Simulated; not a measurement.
# K2Fe4S6, a composed functional: a self-consistent calculation at fixed positions

Program: an electronic-structure code (development build), plane waves with its own PAW datasets. The cell is strained, with displaced atoms. It was generated, and needn't be a real material.

## Input

Lengths are in Å, energies in eV and positions fractional. Keys for the starting density, mixing and convergence are left out.

```yaml
crystal:
  lattice:
    - [4.4736, 5.448287, -0.013254]
    - [4.439733, -5.420475, -0.003096]
    - [0.009813, 0.005006, -5.429219]
  atoms:
    - { symbol: K, position: [0.6542, 0.329627, 0.765547] }
    - { symbol: K, position: [0.338967, 0.693759, 0.248936] }
    - { symbol: Fe, position: [0.868077, 0.860896, 0.0242] }
    - { symbol: Fe, position: [0.134571, 0.132722, 0.488379] }
    - { symbol: Fe, position: [0.152919, 0.164852, 0.989835] }
    - { symbol: Fe, position: [0.848833, 0.850422, 0.495902] }
    - { symbol: S, position: [0.106323, 0.876606, 0.728335] }
    - { symbol: S, position: [0.849751, 0.094091, 0.243314] }
    - { symbol: S, position: [0.590891, 0.852818, 0.733246] }
    - { symbol: S, position: [0.392542, 0.171152, 0.241523] }
    - { symbol: S, position: [0.835184, 0.606911, 0.234144] }
    - { symbol: S, position: [0.177525, 0.403216, 0.783979] }
kpoints:
  mp_grid: { grid: [3, 3, 4], shift: [0.0, 0.0, 0.0] }
magnetization:
  spin_polarized: false
scf:
  occupations: { method: fermi_dirac }
  lower_state_search: "off"
hamiltonian:
  pseudopotentials: { kind: paw }
  xc: { exchange: r2scan, correlation: pbesol }
basis:
  ecutwfc: 500
```

## Result

- Free energy: -26507.7761 eV per cell, -2208.9813 eV per atom (its zero depends on the PAW datasets)
- Energy extrapolated to zero smearing: -26507.6423 eV per cell
- Valence electrons: 118
- k-points at the start of the run: 19
- Spin: not polarised

Electrons near each atom are the smooth valence density's integral over a sphere (radii in Å: K 1.40, Fe 1.40, S 1.32). The spheres may overlap, only waves up to 11 Å⁻¹ are summed, and the values aren't ionic charges.

| Atom | Electrons |
|---|---|
| K 1 | 7.81 |
| K 2 | 7.81 |
| Fe 3 | 16.27 |
| Fe 4 | 15.89 |
| Fe 5 | 16.17 |
| Fe 6 | 16.24 |
| S 7 | 5.55 |
| S 8 | 5.63 |
| S 9 | 5.29 |
| S 10 | 5.41 |
| S 11 | 5.48 |
| S 12 | 5.49 |

Long-wave Fourier components of the smooth valence density, as its integral over the cell times exp(-iG·r), in electrons:

| h k l | d, Å | Re | Im |
|---|---|---|---|
| 1 0 0 | 6.913 | 32.0 | -0.11 |
| 0 1 0 | 6.871 | 34.6 | 0.67 |
| 1 -1 0 | 5.434 | 51.8 | -0.21 |
| 0 0 1 | 5.429 | 1.39 | -2.81 |
| 1 1 0 | 4.457 | -7.55 | 2.38 |
| 1 0 1 | 4.278 | -1.03 | -3.71 |
| 0 1 1 | 4.263 | 3.21 | -6.63 |
| 1 0 -1 | 4.262 | 1.06 | -0.13 |
| 0 1 -1 | 4.256 | -9.82 | -1.39 |
| 1 -1 1 | 3.844 | 2.43 | -1.59 |
| 1 -1 -1 | 3.837 | -3.06 | 2.39 |
| 2 0 0 | 3.457 | -16.9 | 0.35 |
| 1 1 1 | 3.451 | -1.24 | 2.40 |
| 1 1 -1 | 3.439 | -2.72 | 1.32 |

This state isn't known to be the ground state.
